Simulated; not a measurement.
# Ge2BLi4, r2SCAN with spin-orbit coupling: a self-consistent calculation at fixed positions

Program: an electronic-structure code (development build), plane waves with its own PAW datasets. The cell is strained, with displaced atoms. It was generated, and needn't be a real material.

## Input

Lengths are in Å, energies in eV and positions fractional. Keys for the starting density, mixing and convergence are left out.

```yaml
crystal:
  lattice:
    - [4.517111, -0.048556, 0.03716]
    - [-2.300606, 3.980506, -0.043007]
    - [-2.221697, 1.304405, 6.084211]
  atoms:
    - { symbol: Ge, position: [0.394544, 0.604903, 0.208091] }
    - { symbol: Ge, position: [0.279674, 0.738341, 0.809949] }
    - { symbol: B, position: [0.12771, 0.908807, 0.351453] }
    - { symbol: Li, position: [0.812131, 0.155684, 0.513156] }
    - { symbol: Li, position: [0.723584, 0.306852, 0.109358] }
    - { symbol: Li, position: [0.99484, 0.987981, 0.988351] }
    - { symbol: Li, position: [0.509239, 0.461114, 0.590018] }
kpoints:
  mp_grid: { grid: [5, 5, 3], shift: [0.5, 0.5, 0.0] }
magnetization:
  noncollinear: true
  spin_orbit: true
scf:
  occupations: { method: gaussian, width: 0.0376 }
hamiltonian:
  pseudopotentials: { kind: paw_fr }
  xc: r2scan
basis:
  ecutwfc: 500
```

## Result

- Free energy: -9575.7718 eV per cell, -1367.9674 eV per atom (its zero depends on the PAW datasets)
- Energy extrapolated to zero smearing: -9575.7704 eV per cell
- Valence electrons: 43
- k-points at the start of the run: 38
- Spin: spinor wavefunctions, with every site's spin moment under 0.01 μB

Electrons near each atom are the smooth valence density's integral over a sphere (radii in Å: Ge 1.40, B 1.15, Li 1.40). The spheres may overlap, only waves up to 11 Å⁻¹ are summed, and the values aren't ionic charges.

| Atom | Electrons |
|---|---|
| Ge 1 | 12.90 |
| Ge 2 | 12.83 |
| B 3 | 2.20 |
| Li 4 | 2.56 |
| Li 5 | 2.71 |
| Li 6 | 2.80 |
| Li 7 | 2.70 |

Long-wave Fourier components of the smooth valence density, as its integral over the cell times exp(-iG·r), in electrons:

| h k l | d, Å | Re | Im |
|---|---|---|---|
| 0 0 1 | 6.110 | 6.29 | -2.23 |
| 0 1 0 | 3.876 | -7.41 | 14.7 |
| 1 -1 -1 | 3.853 | -8.97 | 13.3 |
| 1 0 0 | 3.808 | -8.91 | -14.6 |
| 1 -1 0 | 3.661 | -6.27 | 11.4 |
| 0 1 1 | 3.615 | -4.97 | 11.7 |
| 1 0 -1 | 3.568 | -4.29 | -9.76 |
| 0 0 2 | 3.055 | -11.3 | -0.34 |
| 0 1 -1 | 3.013 | 2.37 | -0.14 |
| 1 0 1 | 2.976 | 2.60 | -0.43 |
| 1 -1 -2 | 2.966 | 2.86 | -1.59 |
| 1 -1 1 | 2.717 | 2.48 | -6.58 |
| 0 1 2 | 2.672 | 2.13 | -7.11 |
| 1 0 -2 | 2.656 | 2.74 | 8.37 |

This state isn't known to be the ground state.
